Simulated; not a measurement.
# Mg2Pd2Ge2, r2SCAN: a self-consistent calculation at fixed positions

Program: an electronic-structure code (development build), plane waves with its own PAW datasets. The cell is a known structure type with other elements put in, then strained and with its atoms displaced. It was generated, and needn't be a real material.

## Input

Lengths are in Å, energies in eV and positions fractional. Keys for the starting density, mixing and convergence are left out.

```yaml
crystal:
  lattice:
    - [4.096198, -0.038107, 0.017182]
    - [-0.038107, 4.046998, 0.000759]
    - [0.029333, 0.001296, 6.87763]
  atoms:
    - { symbol: Mg, position: [0.027135, 0.992742, 0.014416] }
    - { symbol: Mg, position: [0.511045, 0.484729, 0.988635] }
    - { symbol: Pd, position: [0.515944, 0.99416, 0.656937] }
    - { symbol: Pd, position: [0.029409, 0.453989, 0.341825] }
    - { symbol: Ge, position: [0.482967, 0.021483, 0.218597] }
    - { symbol: Ge, position: [0.010766, 0.460034, 0.81443] }
kpoints:
  mp_grid: { grid: [5, 5, 3], shift: [0.0, 0.0, 0.5] }
magnetization:
  spin_polarized: false
scf:
  occupations: { method: fermi_dirac }
  lower_state_search: "off"
hamiltonian:
  pseudopotentials: { kind: paw }
  xc: r2scan
basis:
  ecutwfc: 500
```

## Result

- Free energy: -26427.6024 eV per cell, -4404.6004 eV per atom (its zero depends on the PAW datasets)
- Energy extrapolated to zero smearing: -26427.5643 eV per cell
- Valence electrons: 84
- k-points at the start of the run: 38
- Spin: not polarised

Electrons near each atom are the smooth valence density's integral over a sphere (radii in Å: Mg 1.40, Pd 1.40, Ge 1.40). The spheres may overlap, only waves up to 11 Å⁻¹ are summed, and the values aren't ionic charges.

| Atom | Electrons |
|---|---|
| Mg 1 | 9.44 |
| Mg 2 | 9.42 |
| Pd 3 | 16.97 |
| Pd 4 | 17.00 |
| Ge 5 | 12.98 |
| Ge 6 | 13.06 |

Long-wave Fourier components of the smooth valence density, as its integral over the cell times exp(-iG·r), in electrons:

| h k l | d, Å | Re | Im |
|---|---|---|---|
| 0 0 1 | 6.877 | 7.72 | -1.02 |
| 1 0 0 | 4.096 | -0.22 | -3.98 |
| 0 1 0 | 4.046 | 0.85 | -8.23 |
| 1 0 1 | 3.532 | -1.55 | -3.60 |
| 1 0 -1 | 3.506 | 5.89 | 2.19 |
| 0 1 1 | 3.488 | -4.76 | 0.55 |
| 0 1 -1 | 3.487 | 0.07 | -0.47 |
| 0 0 2 | 3.439 | -12.2 | 3.19 |
| 1 -1 0 | 2.906 | -25.8 | 4.81 |
| 1 1 0 | 2.852 | -27.1 | -2.59 |
| 1 -1 1 | 2.682 | 16.9 | -5.52 |
| 1 -1 -1 | 2.671 | 20.6 | -5.01 |
| 1 0 2 | 2.645 | 4.33 | 27.8 |
| 1 1 1 | 2.640 | 19.4 | -0.45 |

This state isn't known to be the ground state.
